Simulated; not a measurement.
# Hg5PdSi2O7, r2SCAN: a self-consistent calculation at fixed positions

Program: an electronic-structure code (development build), plane waves with its own PAW datasets. The cell is a crystal's, with a point defect. It was generated, and needn't be a real material.

## Input

Lengths are in Å, energies in eV and positions fractional. Keys for the starting density, mixing and convergence are left out.

```yaml
crystal:
  lattice:
    - [5.752583, 3.789344, 0.083589]
    - [5.756468, -3.795292, 0.119994]
    - [2.075277, 0.025265, -5.462118]
  atoms:
    - { symbol: Hg, position: [0.104409, 0.132726, 0.936833] }
    - { symbol: Hg, position: [0.880435, 0.876678, 0.05028] }
    - { symbol: Hg, position: [0.374182, 0.889861, 0.427248] }
    - { symbol: Pd, position: [0.102906, 0.670266, 0.565546] }
    - { symbol: Hg, position: [0.638457, 0.125413, 0.576588] }
    - { symbol: Hg, position: [0.873544, 0.387104, 0.426645] }
    - { symbol: Si, position: [0.651662, 0.642421, 0.881832] }
    - { symbol: Si, position: [0.365961, 0.331729, 0.13313] }
    - { symbol: O, position: [0.30229, 0.32869, 0.883933] }
    - { symbol: O, position: [0.722558, 0.700532, 0.0947] }
    - { symbol: O, position: [0.498763, 0.159924, 0.297354] }
    - { symbol: O, position: [0.869433, 0.5372, 0.723004] }
    - { symbol: O, position: [0.523451, 0.835697, 0.735116] }
    - { symbol: O, position: [0.119247, 0.481651, 0.268468] }
    - { symbol: O, position: [0.522189, 0.474052, 0.010807] }
kpoints:
  mp_grid: { grid: [3, 3, 4], shift: [0.0, 0.5, 0.5] }
magnetization:
  spin_polarized: false
scf:
  occupations: { method: fermi_dirac, width: 0.0267 }
  lower_state_search: "off"
hamiltonian:
  pseudopotentials: { kind: paw }
  xc: r2scan
basis:
  ecutwfc: 500
```

## Result

- Free energy: -81380.0007 eV per cell, -5425.3334 eV per atom (its zero depends on the PAW datasets)
- Energy extrapolated to zero smearing: -81380.0007 eV per cell
- Valence electrons: 168
- k-points at the start of the run: 18
- Spin: not polarised

Electrons near each atom are the smooth valence density's integral over a sphere (radii in Å: Hg 1.40, Pd 1.40, Si 1.40, O 0.95). The spheres may overlap, only waves up to 11 Å⁻¹ are summed, and the values aren't ionic charges.

| Atom | Electrons |
|---|---|
| Hg 1 | 18.55 |
| Hg 2 | 18.89 |
| Hg 3 | 18.62 |
| Pd 4 | 17.07 |
| Hg 5 | 18.65 |
| Hg 6 | 18.78 |
| Si 7 | 8.44 |
| Si 8 | 7.71 |
| O 9 | 5.76 |
| O 10 | 5.93 |
| O 11 | 6.02 |
| O 12 | 5.95 |
| O 13 | 5.97 |
| O 14 | 5.84 |
| O 15 | 6.01 |

Long-wave Fourier components of the smooth valence density, as its integral over the cell times exp(-iG·r), in electrons:

| h k l | d, Å | Re | Im |
|---|---|---|---|
| 0 1 0 | 6.225 | 11.0 | 0.59 |
| 1 0 0 | 6.200 | 13.1 | 7.40 |
| 0 0 1 | 5.498 | -13.8 | 0.61 |
| 1 1 0 | 5.415 | -16.5 | 0.51 |
| 1 1 1 | 4.744 | -1.87 | 3.81 |
| 1 0 1 | 4.600 | 13.9 | 0.45 |
| 0 1 1 | 4.566 | 8.03 | 1.26 |
| 1 -1 0 | 3.792 | -19.6 | -6.71 |
| 0 1 -1 | 3.785 | 5.76 | -3.53 |
| 1 0 -1 | 3.755 | 11.0 | -0.65 |
| 1 1 -1 | 3.335 | 3.85 | -0.27 |
| 2 1 1 | 3.280 | -5.86 | -1.27 |
| 1 2 1 | 3.275 | -7.61 | -5.29 |
| 1 2 0 | 3.265 | -1.75 | 0.31 |

This state isn't known to be the ground state.
